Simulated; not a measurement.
# F6ClB, r2SCAN: a self-consistent calculation at fixed positions

Program: an electronic-structure code (development build), plane waves with its own PAW datasets. The cell is disordered. It was generated, and needn't be a real material.

## Input

Lengths are in Å, energies in eV and positions fractional. Keys for the starting density, mixing and convergence are left out.

```yaml
crystal:
  lattice:
    - [4.553529, -0.148489, 0.468906]
    - [-0.707318, 5.17664, -0.777596]
    - [0.173948, 0.60177, 4.636014]
  atoms:
    - { symbol: F, position: [0.563621, 0.564916, 0.147123] }
    - { symbol: F, position: [0.308558, 0.252576, 0.44546] }
    - { symbol: F, position: [0.3479, 0.746417, 0.538829] }
    - { symbol: F, position: [0.86615, 0.672388, 0.734621] }
    - { symbol: F, position: [0.958589, 0.459951, 0.321105] }
    - { symbol: F, position: [0.199051, 0.437077, 0.873609] }
    - { symbol: Cl, position: [0.715261, 0.131628, 0.739957] }
    - { symbol: B, position: [0.983143, 0.92722, 0.184339] }
kpoints:
  mp_grid: { grid: [4, 4, 4], shift: [0.0, 0.5, 0.0] }
magnetization:
  spin_polarized: false
scf:
  occupations: { method: gaussian, width: 0.0437 }
  lower_state_search: "off"
hamiltonian:
  pseudopotentials: { kind: paw }
  xc: r2scan
basis:
  ecutwfc: 500
```

## Result

- Free energy: -6073.1375 eV per cell, -759.1422 eV per atom (its zero depends on the PAW datasets)
- Energy extrapolated to zero smearing: -6073.1318 eV per cell
- Valence electrons: 52
- k-points at the start of the run: 32
- Spin: not polarised

Electrons near each atom are the smooth valence density's integral over a sphere (radii in Å: F 0.96, Cl 1.28, B 1.15). The spheres may overlap, only waves up to 11 Å⁻¹ are summed, and the values aren't ionic charges.

| Atom | Electrons |
|---|---|
| F 1 | 6.37 |
| F 2 | 6.40 |
| F 3 | 6.39 |
| F 4 | 6.40 |
| F 5 | 6.39 |
| F 6 | 6.36 |
| Cl 7 | 5.69 |
| B 8 | 1.59 |

Long-wave Fourier components of the smooth valence density, as the integral over the cell of the density times exp(-iG·r), in electrons:

| h k l | d, Å | Re | Im |
|---|---|---|---|
| 0 1 0 | 5.196 | -16.0 | 1.03 |
| 0 0 1 | 4.636 | -6.80 | 2.90 |
| 1 0 0 | 4.466 | 1.10 | -3.19 |
| 1 -1 0 | 3.732 | 0.91 | 3.47 |
| 0 1 -1 | 3.460 | -0.80 | -4.25 |
| 0 1 1 | 3.458 | -6.69 | 4.60 |
| 1 0 1 | 3.452 | -0.63 | 8.15 |
| 1 1 0 | 3.123 | -7.51 | 1.18 |
| 1 -1 1 | 3.078 | 3.44 | -1.06 |
| 1 0 -1 | 3.023 | 2.07 | 3.20 |
| 1 -1 -1 | 2.761 | 7.17 | 5.71 |
| 1 1 1 | 2.708 | -7.09 | 0.05 |
| 0 2 0 | 2.598 | -1.32 | -4.01 |
| 1 1 -1 | 2.486 | 11.4 | 4.74 |

This state isn't known to be the ground state.
